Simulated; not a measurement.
# O4ClBi2I, r2SCAN: a self-consistent calculation at fixed positions

Program: an electronic-structure code (development build), plane waves with its own PAW datasets. The cell is a known structure type with other elements put in, then strained and with its atoms displaced. It was generated, and needn't be a real material.

## Input

Lengths are in Å, energies in eV and positions fractional. Keys for the starting density, mixing and convergence are left out.

```yaml
crystal:
  lattice:
    - [3.841291, -0.031394, 0.032013]
    - [-0.031394, 3.862635, -0.045119]
    - [0.07831, -0.11037, 9.589314]
  atoms:
    - { symbol: O, position: [0.541559, 0.023461, 0.854895] }
    - { symbol: O, position: [0.006222, 0.555021, 0.881933] }
    - { symbol: O, position: [0.482691, 0.972818, 0.149936] }
    - { symbol: O, position: [0.016685, 0.538648, 0.152193] }
    - { symbol: Cl, position: [0.973166, 0.987055, 0.975056] }
    - { symbol: Bi, position: [0.599771, 0.568322, 0.735461] }
    - { symbol: Bi, position: [0.451329, 0.511374, 0.23959] }
    - { symbol: I, position: [0.961247, 0.002138, 0.5136] }
kpoints:
  mp_grid: { grid: [5, 5, 2], shift: [0.0, 0.5, 0.5] }
magnetization:
  spin_polarized: false
scf:
  occupations: { method: fermi_dirac }
  lower_state_search: "off"
hamiltonian:
  pseudopotentials: { kind: paw }
  xc: r2scan
basis:
  ecutwfc: 500
```

## Result

- Free energy: -35697.8319 eV per cell, -4462.2290 eV per atom (its zero depends on the PAW datasets)
- Energy extrapolated to zero smearing: -35697.7962 eV per cell
- Valence electrons: 78
- k-points at the start of the run: 25
- Spin: not polarised

Electrons near each atom are the smooth valence density's integral over a sphere (radii in Å: O 0.95, Cl 1.28, Bi 1.40, I 1.40). The spheres may overlap, only waves up to 11 Å⁻¹ are summed, and the values aren't ionic charges.

| Atom | Electrons |
|---|---|
| O 1 | 5.61 |
| O 2 | 5.59 |
| O 3 | 5.66 |
| O 4 | 5.73 |
| Cl 5 | 6.04 |
| Bi 6 | 12.80 |
| Bi 7 | 13.18 |
| I 8 | 15.15 |

Long-wave Fourier components of the smooth valence density, as its integral over the cell times exp(-iG·r), in electrons:

| h k l | d, Å | Re | Im |
|---|---|---|---|
| 0 0 1 | 9.586 | 4.80 | 1.30 |
| 0 0 2 | 4.793 | -8.07 | -4.00 |
| 0 1 0 | 3.861 | -1.62 | 7.90 |
| 1 0 0 | 3.841 | -0.93 | 6.44 |
| 0 1 -1 | 3.611 | -5.52 | -1.11 |
| 1 0 1 | 3.585 | -16.5 | -0.44 |
| 0 1 1 | 3.554 | -9.54 | 5.24 |
| 1 0 -1 | 3.545 | 3.67 | -5.17 |
| 0 0 3 | 3.196 | -22.3 | 7.35 |
| 0 1 -2 | 3.041 | 25.4 | -5.50 |
| 1 0 2 | 3.021 | 27.0 | 2.29 |
| 0 1 2 | 2.974 | 27.8 | -2.42 |
| 1 0 -2 | 2.974 | 28.5 | -0.83 |
| 1 -1 0 | 2.745 | 8.99 | 2.72 |

This state isn't known to be the ground state.
